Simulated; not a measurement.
# Sr3Ru2Ag7, a composed functional: a self-consistent calculation at fixed positions

Program: an electronic-structure code (development build), plane waves with its own PAW datasets. The cell is a known structure type with other elements put in, at an estimated volume. It was generated, and needn't be a real material.

## Input

Lengths are in Å, energies in eV and positions fractional. Keys for the starting density, mixing and convergence are left out.

```yaml
crystal:
  lattice:
    - [0.0, 4.497382, 0.0]
    - [4.497382, 0.0, 0.0]
    - [2.248691, 2.248691, -11.879572]
  atoms:
    - { symbol: Sr, position: [0.5, 0.5, 0.0] }
    - { symbol: Sr, position: [0.3144, 0.3144, 0.3712] }
    - { symbol: Sr, position: [0.6856, 0.6856, 0.6288] }
    - { symbol: Ru, position: [0.0972, 0.0972, 0.8056] }
    - { symbol: Ru, position: [0.9028, 0.9028, 0.1944] }
    - { symbol: Ag, position: [0.0, 0.0, 0.0] }
    - { symbol: Ag, position: [0.1952, 0.1952, 0.6096] }
    - { symbol: Ag, position: [0.8048, 0.8048, 0.3904] }
    - { symbol: Ag, position: [0.5961, 0.0961, 0.8078] }
    - { symbol: Ag, position: [0.0961, 0.5961, 0.8078] }
    - { symbol: Ag, position: [0.4039, 0.9039, 0.1922] }
    - { symbol: Ag, position: [0.9039, 0.4039, 0.1922] }
kpoints:
  mp_grid: { grid: [4, 4, 2], shift: [0.5, 0.5, 0.0] }
magnetization:
  spin_polarized: false
scf:
  occupations: { method: fermi_dirac }
  lower_state_search: "off"
hamiltonian:
  pseudopotentials: { kind: paw }
  xc:
    exchange: { pbe: { weight: 1.0, kappa: 1.168, mu: 0.1087 } }
    correlation: pbe
basis:
  ecutwfc: 420
```

## Result

- Free energy: -74529.5814 eV per cell, -6210.7984 eV per atom (its zero depends on the PAW datasets)
- Energy extrapolated to zero smearing: -74529.4135 eV per cell
- Valence electrons: 195
- k-points at the start of the run: 12
- Spin: not polarised

Electrons near each atom are the smooth valence density's integral over a sphere (radii in Å: Sr 1.40, Ru 1.40, Ag 1.40). The spheres may overlap, only waves up to 11 Å⁻¹ are summed, and the values aren't ionic charges.

| Atom | Electrons |
|---|---|
| Sr 1 | 8.09 |
| Sr 2 | 8.12 |
| Sr 3 | 8.12 |
| Ru 4 | 16.30 |
| Ru 5 | 16.30 |
| Ag 6 | 18.55 |
| Ag 7 | 18.29 |
| Ag 8 | 18.29 |
| Ag 9 | 18.68 |
| Ag 10 | 18.68 |
| Ag 11 | 18.68 |
| Ag 12 | 18.68 |

Long-wave Fourier components of the smooth valence density, as its integral over the cell times exp(-iG·r), in electrons:

| h k l | d, Å | Re | Im |
|---|---|---|---|
| 0 0 1 | 11.880 | 23.2 | 0.00 |
| 0 0 2 | 5.940 | -41.5 | 0.00 |
| 0 1 0 | 4.419 | 34.8 | 0.00 |
| 0 1 1 | 4.419 | 34.8 | 0.00 |
| 1 0 0 | 4.419 | 34.8 | 0.00 |
| 1 0 1 | 4.419 | 34.8 | 0.00 |
| 0 0 3 | 3.960 | -28.9 | 0.00 |
| 0 1 2 | 3.911 | -11.4 | 0.00 |
| 0 1 -1 | 3.911 | -11.4 | 0.00 |
| 1 0 2 | 3.911 | -11.4 | 0.00 |
| 1 0 -1 | 3.911 | -11.4 | 0.00 |
| 0 1 3 | 3.266 | 4.91 | 0.00 |
| 0 1 -2 | 3.266 | 4.91 | 0.00 |
| 1 0 3 | 3.266 | 4.91 | 0.00 |

This state isn't known to be the ground state.
